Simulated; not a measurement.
# Se2CrKS, PBE with spin-orbit coupling: a self-consistent calculation at fixed positions

Program: an electronic-structure code (development build), plane waves with its own PAW datasets. The cell is a crystal's, with a point defect. It was generated, and needn't be a real material.

## Input

Lengths are in Å, energies in eV and positions fractional. Keys for the starting density, mixing and convergence are left out.

```yaml
crystal:
  lattice:
    - [0.011349, 4.156434, -0.106257]
    - [3.534609, -2.068387, -0.016143]
    - [-1.017187, 2.281584, -7.739475]
  atoms:
    - { symbol: Se, position: [0.770239, 0.714504, 0.180982] }
    - { symbol: Se, position: [0.208553, 0.270511, 0.817608] }
    - { symbol: Cr, position: [0.495978, 0.995134, 0.002099], spin: 3, spin_axis: [0.00273, 0.99967, -0.02556] }
    - { symbol: K, position: [0.01134, 0.503975, 0.497844] }
    - { symbol: S, position: [0.822746, 0.574, 0.916374] }
kpoints:
  mp_grid: { grid: [5, 5, 3], shift: [0.0, 0.5, 0.0] }
magnetization:
  noncollinear: true
  spin_orbit: true
scf:
  occupations: { method: fermi_dirac }
hamiltonian:
  pseudopotentials: { kind: paw_fr }
  xc: pbe
basis:
  ecutwfc: 420
```

## Result

- Free energy: -16755.0873 eV per cell, -3351.0175 eV per atom (its zero depends on the PAW datasets)
- Energy extrapolated to zero smearing: -16755.0454 eV per cell
- Valence electrons: 61
- k-points at the start of the run: 75
- Spin: spinor wavefunctions
- Total spin moment of the cell: about (0.6, 2.6, 1.1) μB

Electrons near each atom are the smooth valence density's integral over a sphere (radii in Å: Se 1.40, Cr 1.40, K 1.40, S 1.32). The spheres may overlap, only waves up to 11 Å⁻¹ are summed, and the values aren't ionic charges. The spin moments are the program's own, under a smooth weight round each atom that overlaps its neighbours', so an atom can show some of a neighbour's spin and they needn't add up to the total.

| Atom | Electrons | Spin moment (x, y, z), μB |
|---|---|---|
| Se 1 | 15.34 | 0.00, 0.00, 0.00 |
| Se 2 | 15.21 | -0.02, -0.07, -0.03 |
| Cr 3 | 13.37 | 0.58, 2.46, 1.04 |
| K 4 | 7.83 | 0.00, 0.00, 0.00 |
| S 5 | 5.92 | -0.01, -0.03, -0.01 |

Long-wave Fourier components of the smooth valence density, as its integral over the cell times exp(-iG·r), in electrons:

| h k l | d, Å | Re | Im |
|---|---|---|---|
| 0 0 1 | 7.697 | 22.1 | 2.44 |
| 0 0 2 | 3.849 | 2.07 | 2.83 |
| 1 -1 1 | 3.546 | -1.53 | -2.71 |
| 0 1 0 | 3.518 | -2.45 | 1.63 |
| 1 0 0 | 3.510 | 1.37 | 2.47 |
| 1 0 1 | 3.491 | 6.87 | 5.04 |
| 1 -1 0 | 3.391 | 6.15 | -2.32 |
| 0 1 -1 | 3.346 | -8.53 | 1.74 |
| 1 -1 2 | 3.074 | -31.9 | -1.53 |
| 0 1 1 | 3.071 | 30.2 | 0.89 |
| 1 0 -1 | 2.962 | -29.7 | 0.45 |
| 1 0 2 | 2.927 | 7.42 | 2.82 |
| 1 -1 -1 | 2.794 | 9.47 | -2.11 |
| 0 1 -2 | 2.756 | -8.80 | 2.38 |

This state isn't known to be the ground state.
